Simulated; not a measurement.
# Nd2Fe2Si4, PBE: a self-consistent calculation at fixed positions

Program: an electronic-structure code (development build), plane waves with its own PAW datasets. The cell matches entry 1008442 of the Crystallography Open Database, at 0.981 times its volume per atom.

## Input

Lengths are in Å, energies in eV and positions fractional. Keys for the starting density, mixing and convergence are left out.

```yaml
crystal:
  lattice:
    - [2.02808406, 8.43627324, 0.0]
    - [2.02808406, -8.43627324, 0.0]
    - [0.0, 0.0, -3.97866173]
  atoms:
    - { symbol: Nd, position: [0.1028, 0.8972, 0.75] }
    - { symbol: Nd, position: [0.8972, 0.1028, 0.25] }
    - { symbol: Fe, position: [0.7527, 0.2473, 0.75] }
    - { symbol: Fe, position: [0.2473, 0.7527, 0.25] }
    - { symbol: Si, position: [0.4614, 0.5386, 0.75] }
    - { symbol: Si, position: [0.5386, 0.4614, 0.25] }
    - { symbol: Si, position: [0.3232, 0.6768, 0.75] }
    - { symbol: Si, position: [0.6768, 0.3232, 0.25] }
kpoints:
  mp_grid: { grid: [5, 5, 5], shift: [0.0, 0.0, 0.0] }
magnetization:
  spin_polarized: true
scf:
  occupations: { method: tetrahedron }
hamiltonian:
  pseudopotentials: { kind: paw }
  xc: pbe
basis:
  ecutwfc: 420
```

## Result

- Free energy: -26170.9153 eV per cell, -3271.3644 eV per atom (its zero depends on the PAW datasets)
- Valence electrons: 76
- k-points at the start of the run: 27
- Spin: collinear
- Total spin moment of the cell: about 4.4 μB

Electrons near each atom are the smooth valence density's integral over a sphere (radii in Å: Nd 1.40, Fe 1.40, Si 1.40). The spheres may overlap, only waves up to 11 Å⁻¹ are summed, and the values aren't ionic charges. The spin moments are the program's own, from other spheres that don't overlap.

| Atom | Electrons | Spin moment, μB |
|---|---|---|
| Nd 1 | 11.63 | 3.09 |
| Nd 2 | 11.63 | 3.09 |
| Fe 3 | 15.93 | -1.04 |
| Fe 4 | 15.93 | -1.04 |
| Si 5 | 3.65 | -0.01 |
| Si 6 | 3.65 | -0.01 |
| Si 7 | 3.81 | 0.03 |
| Si 8 | 3.81 | 0.03 |

Long-wave Fourier components of the smooth valence density, as its integral over the cell times exp(-iG·r), in electrons:

| h k l | d, Å | Re | Im |
|---|---|---|---|
| 1 -1 0 | 8.436 | -21.7 | 0.00 |
| 2 -2 0 | 4.218 | 12.3 | 0.00 |
| 0 1 0 | 3.944 | 8.98 | 0.00 |
| 1 0 0 | 3.944 | 8.98 | 0.00 |
| 1 -1 1 | 3.599 | 10.3 | 0.00 |
| 1 -1 -1 | 3.599 | -10.3 | 0.00 |
| 1 -2 0 | 3.290 | -5.77 | 0.00 |
| 2 -1 0 | 3.290 | -5.77 | 0.00 |
| 2 -2 1 | 2.894 | 8.37 | 0.00 |
| 2 -2 -1 | 2.894 | -8.37 | 0.00 |
| 3 -3 0 | 2.812 | -28.9 | 0.00 |
| 0 1 1 | 2.801 | 12.8 | 0.00 |
| 0 1 -1 | 2.801 | -12.8 | 0.00 |
| 1 0 1 | 2.801 | -12.8 | 0.00 |

This state isn't known to be the ground state. An open f shell has many self-consistent states, and a run often ends in a higher one.
